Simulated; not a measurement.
# S4Br4Sb4, PBE: a self-consistent calculation at fixed positions

Program: an electronic-structure code (development build), plane waves with its own PAW datasets. The cell is a slab in vacuum. It was generated, and needn't be a real material.

## Input

Lengths are in Å, energies in eV and positions fractional. Keys for the starting density, mixing and convergence are left out.

```yaml
crystal:
  lattice:
    - [3.989038, 0.0, 0.0]
    - [0.142462, -9.778839, 0.0]
    - [0.0, 0.0, 19.183096]
  atoms:
    - { symbol: S, position: [0.309918, 0.071698, 0.288243] }
    - { symbol: S, position: [0.741286, 0.92357, 0.00623] }
    - { symbol: S, position: [0.245537, 0.41479, 0.082215] }
    - { symbol: S, position: [0.714612, 0.564711, 0.223089] }
    - { symbol: Br, position: [0.240543, 0.82185, 0.147074] }
    - { symbol: Br, position: [0.771984, 0.146384, 0.137348] }
    - { symbol: Br, position: [0.26477, 0.648123, 0.379174] }
    - { symbol: Br, position: [0.796551, 0.315237, 0.361683] }
    - { symbol: Sb, position: [0.299009, 0.106515, 0.424429] }
    - { symbol: Sb, position: [0.761576, 0.833752, 0.322833] }
    - { symbol: Sb, position: [0.277581, 0.357361, 0.205061] }
    - { symbol: Sb, position: [0.734031, 0.644905, 0.0942] }
kpoints:
  mp_grid: { grid: [5, 2, 1], shift: [0.0, 0.0, 0.0] }
magnetization:
  spin_polarized: false
scf:
  occupations: { method: fermi_dirac }
  lower_state_search: "off"
hamiltonian:
  pseudopotentials: { kind: paw }
  xc: pbe
basis:
  ecutwfc: 420
```

## Result

- Free energy: -40677.3897 eV per cell, -3389.7825 eV per atom (its zero depends on the PAW datasets)
- Energy extrapolated to zero smearing: -40677.2385 eV per cell
- Valence electrons: 112
- k-points at the start of the run: 6
- Spin: not polarised

Electrons near each atom are the smooth valence density's integral over a sphere (radii in Å: S 1.32, Br 1.40, Sb 1.40). The spheres may overlap, only waves up to 11 Å⁻¹ are summed, and the values aren't ionic charges.

| Atom | Electrons |
|---|---|
| S 1 | 5.03 |
| S 2 | 4.79 |
| S 3 | 5.17 |
| S 4 | 5.17 |
| Br 5 | 5.99 |
| Br 6 | 5.91 |
| Br 7 | 5.97 |
| Br 8 | 5.95 |
| Sb 9 | 12.74 |
| Sb 10 | 12.68 |
| Sb 11 | 12.82 |
| Sb 12 | 12.77 |

Long-wave Fourier components of the smooth valence density, as its integral over the cell times exp(-iG·r), in electrons:

| h k l | d, Å | Re | Im |
|---|---|---|---|
| 0 0 1 | 19.183 | 6.59 | -77.6 |
| 0 1 0 | 9.779 | 1.07 | 2.90 |
| 0 0 2 | 9.591 | -12.2 | -2.10 |
| 0 1 1 | 8.712 | -13.9 | 13.0 |
| 0 1 -1 | 8.712 | -15.4 | 5.96 |
| 0 1 2 | 6.848 | 9.86 | 23.2 |
| 0 1 -2 | 6.848 | 4.94 | -18.3 |
| 0 0 3 | 6.394 | 2.93 | -24.2 |
| 0 1 3 | 5.352 | 16.1 | 11.9 |
| 0 1 -3 | 5.352 | 7.88 | 16.1 |
| 0 2 0 | 4.889 | -7.44 | -2.41 |
| 0 0 4 | 4.796 | -20.6 | -0.12 |
| 0 2 1 | 4.738 | 4.61 | 15.0 |
| 0 2 -1 | 4.738 | -1.33 | -1.33 |

This state isn't known to be the ground state.
